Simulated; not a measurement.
# Fe2O2Cl2, PBE +U: a self-consistent calculation at fixed positions

Program: an electronic-structure code (development build), plane waves with its own PAW datasets. The cell is a known structure type with other elements put in, then strained and with its atoms displaced. It was generated, and needn't be a real material.

## Input

Lengths are in Å, energies in eV and positions fractional. Keys for the starting density, mixing and convergence are left out.

```yaml
crystal:
  lattice:
    - [3.565965, -0.007623, -0.003539]
    - [-0.007623, 3.561371, 0.009629]
    - [-0.005973, 0.016254, 5.987931]
  atoms:
    - { symbol: Fe, position: [0.99399, 0.501671, 0.174874] }
    - { symbol: Fe, position: [0.506246, 0.997402, 0.813834] }
    - { symbol: O, position: [0.002899, 0.997482, 0.001437] }
    - { symbol: O, position: [0.500436, 0.509052, 0.994874] }
    - { symbol: Cl, position: [0.980558, 0.490959, 0.645484] }
    - { symbol: Cl, position: [0.50788, 0.99509, 0.351689] }
kpoints:
  mp_grid: { grid: [5, 5, 3], shift: [0.0, 0.0, 0.5] }
magnetization:
  spin_polarized: true
scf:
  occupations: { method: cold, width: 0.0128 }
hamiltonian:
  pseudopotentials: { kind: paw }
  xc: pbe
  hubbard:
    projectors: all-electron-ortho-atomic
    sites: [{ species: Fe, l: d, u_eff: 5.95 }]
basis:
  ecutwfc: 420
```

## Result

- Free energy: -12248.5589 eV per cell, -2041.4265 eV per atom (its zero depends on the PAW datasets)
- Energy extrapolated to zero smearing: -12248.5589 eV per cell
- Valence electrons: 58
- k-points at the start of the run: 38
- Spin: collinear
- Total spin moment of the cell: about 0.0 μB

Electrons near each atom are the smooth valence density's integral over a sphere (radii in Å: Fe 1.40, O 0.95, Cl 1.28). The spheres may overlap, only waves up to 11 Å⁻¹ are summed, and the values aren't ionic charges. The spin moments are the program's own, from other spheres that don't overlap.

| Atom | Electrons | Spin moment, μB |
|---|---|---|
| Fe 1 | 15.18 | 3.86 |
| Fe 2 | 15.13 | -3.85 |
| O 3 | 5.68 | -0.01 |
| O 4 | 5.69 | 0.00 |
| Cl 5 | 6.30 | -0.05 |
| Cl 6 | 6.29 | 0.05 |

Long-wave Fourier components of the smooth valence density, as its integral over the cell times exp(-iG·r), in electrons:

| h k l | d, Å | Re | Im |
|---|---|---|---|
| 0 0 1 | 5.988 | 16.2 | 0.50 |
| 1 0 0 | 3.566 | -0.04 | 1.61 |
| 0 1 0 | 3.561 | 0.02 | 0.57 |
| 0 1 1 | 3.068 | -0.48 | 14.9 |
| 1 0 -1 | 3.067 | 0.93 | 14.7 |
| 1 0 1 | 3.061 | 0.45 | -14.8 |
| 0 1 -1 | 3.054 | -0.85 | -13.8 |
| 0 0 2 | 2.994 | -7.12 | -0.83 |
| 1 -1 0 | 2.525 | -17.3 | 0.19 |
| 1 1 0 | 2.514 | -17.3 | -0.70 |
| 1 -1 -1 | 2.331 | 2.60 | 0.24 |
| 1 -1 1 | 2.322 | 1.27 | -0.13 |
| 1 1 1 | 2.320 | 1.80 | -0.20 |
| 1 1 -1 | 2.316 | 1.97 | 0.11 |

This state isn't known to be the ground state.
